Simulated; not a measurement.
# Ir4Lu4Sn4, PBE: a self-consistent calculation at fixed positions

Program: an electronic-structure code (development build), plane waves with its own PAW datasets. The cell is a known structure type with other elements put in, then strained and with its atoms displaced. It was generated, and needn't be a real material.

## Input

Lengths are in Å, energies in eV and positions fractional. Keys for the starting density, mixing and convergence are left out.

```yaml
crystal:
  lattice:
    - [7.14666, 0.002112, -0.001313]
    - [0.001328, 4.492751, -0.003161]
    - [-0.001483, -0.005676, 8.071542]
  atoms:
    - { symbol: Ir, position: [0.350088, 0.266566, 0.440344] }
    - { symbol: Ir, position: [0.142943, 0.761489, 0.936444] }
    - { symbol: Ir, position: [0.844171, 0.253853, 0.057625] }
    - { symbol: Ir, position: [0.662181, 0.7308, 0.573852] }
    - { symbol: Lu, position: [0.004655, 0.225585, 0.696874] }
    - { symbol: Lu, position: [0.516691, 0.761452, 0.20119] }
    - { symbol: Lu, position: [0.481894, 0.263954, 0.799868] }
    - { symbol: Lu, position: [0.014239, 0.787444, 0.293571] }
    - { symbol: Sn, position: [0.205785, 0.243853, 0.120209] }
    - { symbol: Sn, position: [0.307604, 0.779133, 0.626419] }
    - { symbol: Sn, position: [0.712648, 0.28663, 0.381953] }
    - { symbol: Sn, position: [0.801262, 0.73949, 0.889307] }
kpoints:
  mp_grid: { grid: [3, 4, 3], shift: [0.0, 0.0, 0.0] }
magnetization:
  spin_polarized: false
scf:
  occupations: { method: fermi_dirac }
  lower_state_search: "off"
hamiltonian:
  pseudopotentials: { kind: paw }
  xc: pbe
basis:
  ecutwfc: 420
```

## Result

- Free energy: -130774.7886 eV per cell, -10897.8991 eV per atom (its zero depends on the PAW datasets)
- Energy extrapolated to zero smearing: -130774.7232 eV per cell
- Valence electrons: 224
- k-points at the start of the run: 19
- Spin: not polarised

Electrons near each atom are the smooth valence density's integral over a sphere (radii in Å: Ir 1.40, Lu 1.40, Sn 1.40). The spheres may overlap, only waves up to 11 Å⁻¹ are summed, and the values aren't ionic charges.

| Atom | Electrons |
|---|---|
| Ir 1 | 15.93 |
| Ir 2 | 16.02 |
| Ir 3 | 15.98 |
| Ir 4 | 15.97 |
| Lu 5 | 22.81 |
| Lu 6 | 22.79 |
| Lu 7 | 22.84 |
| Lu 8 | 22.83 |
| Sn 9 | 12.54 |
| Sn 10 | 12.58 |
| Sn 11 | 12.55 |
| Sn 12 | 12.64 |

Long-wave Fourier components of the smooth valence density, as its integral over the cell times exp(-iG·r), in electrons:

| h k l | d, Å | Re | Im |
|---|---|---|---|
| 0 0 1 | 8.072 | 1.51 | 1.29 |
| 1 0 0 | 7.147 | 1.28 | -1.22 |
| 1 0 -1 | 5.352 | 11.3 | 1.76 |
| 1 0 1 | 5.350 | 16.8 | 0.12 |
| 0 1 0 | 4.493 | 4.49 | -0.31 |
| 0 0 2 | 4.036 | -26.7 | -2.76 |
| 0 1 -1 | 3.928 | -26.9 | 4.17 |
| 0 1 1 | 3.923 | 28.8 | -0.14 |
| 1 1 0 | 3.805 | 5.48 | -5.73 |
| 1 -1 0 | 3.803 | 13.4 | -6.51 |
| 2 0 0 | 3.573 | 27.3 | -1.39 |
| 1 0 -2 | 3.515 | 6.78 | 3.36 |
| 1 0 2 | 3.514 | -3.86 | 4.42 |
| 1 1 -1 | 3.443 | 3.89 | 5.23 |

This state isn't known to be the ground state.
